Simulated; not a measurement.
# NS2I6Ge, r2SCANh: a self-consistent calculation at fixed positions

Program: an electronic-structure code (development build), plane waves with its own PAW datasets. The cell is a known structure type with other elements put in, then strained and with its atoms displaced. It was generated, and needn't be a real material.

## Input

Lengths are in Å, energies in eV and positions fractional. Keys for the starting density, mixing and convergence are left out.

```yaml
crystal:
  lattice:
    - [-0.061532, 0.089667, 7.621382]
    - [5.05747, -4.405655, 3.719646]
    - [5.052473, 4.32809, -3.800578]
  atoms:
    - { symbol: "N", position: [0.999065, 0.500632, 0.499413] }
    - { symbol: S, position: [0.17309, 0.324024, 0.680382] }
    - { symbol: S, position: [0.820447, 0.681622, 0.318037] }
    - { symbol: I, position: [0.311463, 0.694331, 0.290078] }
    - { symbol: I, position: [0.706529, 0.284814, 0.702211] }
    - { symbol: Ge, position: [0.985728, 0.022099, 0.002687] }
    - { symbol: I, position: [0.238183, 0.155856, 0.179473] }
    - { symbol: I, position: [0.240279, 0.814529, 0.818298] }
    - { symbol: I, position: [0.745323, 0.169735, 0.16745] }
    - { symbol: I, position: [0.759549, 0.823288, 0.817511] }
kpoints:
  mp_grid: { grid: [2, 2, 2], shift: [0, 0, 0] }
magnetization:
  spin_polarized: false
scf:
  occupations: { method: methfessel_paxton, width: 0.28 }
hamiltonian:
  pseudopotentials: { kind: paw }
  xc: r2scanh
basis:
  ecutwfc: 500
```

## Result

The hybrid ran on the mesh above. Its free energy and density were then corrected to a 3×3×3 mesh, by adding the change that an r2SCAN run showed between the two meshes.

- Free energy: -51663.0665 eV per cell, -5166.3066 eV per atom (its zero depends on the PAW datasets)
- Valence electrons: 133
- k-points at the start of the run: 8
- Spin: not polarised

Electrons near each atom are the smooth valence density's integral over a sphere (radii in Å: N 1.02, S 1.32, I 1.40, Ge 1.40). The spheres may overlap, only waves up to 11 Å⁻¹ are summed, and the values aren't ionic charges.

| Atom | Electrons |
|---|---|
| N 1 | 5.12 |
| S 2 | 5.56 |
| S 3 | 5.50 |
| I 4 | 15.07 |
| I 5 | 15.14 |
| Ge 6 | 13.34 |
| I 7 | 15.19 |
| I 8 | 15.05 |
| I 9 | 15.14 |
| I 10 | 15.08 |

Long-wave Fourier components of the smooth valence density, as its integral over the cell times exp(-iG·r), in electrons:

| h k l | d, Å | Re | Im |
|---|---|---|---|
| 0 1 0 | 6.696 | 23.6 | -0.50 |
| 0 0 1 | 6.598 | 22.1 | 0.31 |
| 1 0 -1 | 6.131 | 29.2 | -1.25 |
| 1 1 0 | 6.039 | 30.1 | 0.35 |
| 1 0 0 | 5.833 | 13.8 | 1.77 |
| 1 1 -1 | 5.701 | 19.3 | 0.04 |
| 0 1 1 | 5.054 | 19.6 | -2.20 |
| 0 1 -1 | 4.410 | 40.1 | -0.67 |
| 1 -1 -1 | 3.862 | 8.60 | 3.59 |
| 2 1 -1 | 3.810 | -2.53 | -4.90 |
| 1 0 -2 | 3.786 | 9.25 | 2.55 |
| 1 1 1 | 3.779 | 8.05 | 0.04 |
| 1 2 0 | 3.778 | 8.53 | -2.76 |
| 1 -1 0 | 3.628 | -8.54 | 3.74 |

This state isn't known to be the ground state.
